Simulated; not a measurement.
# ZrCs2Cl6, PBE: a self-consistent calculation at fixed positions

Program: an electronic-structure code (development build), plane waves with its own PAW datasets. The cell matches entry 1010196 of the Crystallography Open Database, at 1.013 times its volume per atom.

## Input

Lengths are in Å, energies in eV and positions fractional. Keys for the starting density, mixing and convergence are left out.

```yaml
crystal:
  lattice:
    - [0.0, 5.226187, 5.226187]
    - [5.226187, 0.0, 5.226187]
    - [5.226187, 5.226187, 0.0]
  atoms:
    - { symbol: Zr, position: [0.0, 0.0, 0.0] }
    - { symbol: Cs, position: [0.25, 0.25, 0.25] }
    - { symbol: Cs, position: [0.75, 0.75, 0.75] }
    - { symbol: Cl, position: [0.765, 0.235, 0.235] }
    - { symbol: Cl, position: [0.235, 0.765, 0.235] }
    - { symbol: Cl, position: [0.235, 0.765, 0.765] }
    - { symbol: Cl, position: [0.765, 0.235, 0.765] }
    - { symbol: Cl, position: [0.235, 0.235, 0.765] }
    - { symbol: Cl, position: [0.765, 0.765, 0.235] }
kpoints:
  mp_grid: { grid: [3, 3, 3], shift: [0.0, 0.0, 0.0] }
magnetization:
  spin_polarized: false
scf:
  occupations: { method: methfessel_paxton, width: 0.2544 }
  lower_state_search: "off"
hamiltonian:
  pseudopotentials: { kind: paw }
  xc: pbe
basis:
  ecutwfc: 420
```

## Result

- Free energy: -22020.4964 eV per cell, -2446.7218 eV per atom (its zero depends on the PAW datasets)
- Energy extrapolated to zero smearing: -22020.4964 eV per cell
- Valence electrons: 72
- k-points at the start of the run: 4
- Spin: not polarised

Electrons near each atom are the smooth valence density's integral over a sphere (radii in Å: Zr 1.40, Cs 1.40, Cl 1.28). The spheres may overlap, only waves up to 11 Å⁻¹ are summed, and the values aren't ionic charges.

| Atom | Electrons |
|---|---|
| Zr 1 | 10.04 |
| Cs 2 | 6.68 |
| Cs 3 | 6.68 |
| Cl 4 | 6.25 |
| Cl 5 | 6.25 |
| Cl 6 | 6.25 |
| Cl 7 | 6.25 |
| Cl 8 | 6.25 |
| Cl 9 | 6.25 |

Long-wave Fourier components of the smooth valence density, as its integral over the cell times exp(-iG·r), in electrons:

| h k l | d, Å | Re | Im |
|---|---|---|---|
| 0 0 1 | 6.035 | 12.9 | 0.00 |
| 0 1 0 | 6.035 | 12.9 | 0.00 |
| 1 0 0 | 6.035 | 12.9 | 0.00 |
| 1 1 1 | 6.035 | 12.9 | 0.00 |
| 0 1 1 | 5.226 | 8.52 | 0.00 |
| 1 0 1 | 5.226 | 8.52 | 0.00 |
| 1 1 0 | 5.226 | 8.52 | 0.00 |
| 0 1 -1 | 3.696 | 6.89 | 0.00 |
| 1 0 -1 | 3.696 | 6.89 | 0.00 |
| 1 1 2 | 3.696 | 6.89 | 0.00 |
| 1 2 1 | 3.696 | 6.89 | 0.00 |
| 1 -1 0 | 3.696 | 6.89 | 0.00 |
| 2 1 1 | 3.696 | 6.89 | 0.00 |
| 0 1 2 | 3.151 | 5.39 | 0.00 |

This state isn't known to be the ground state.
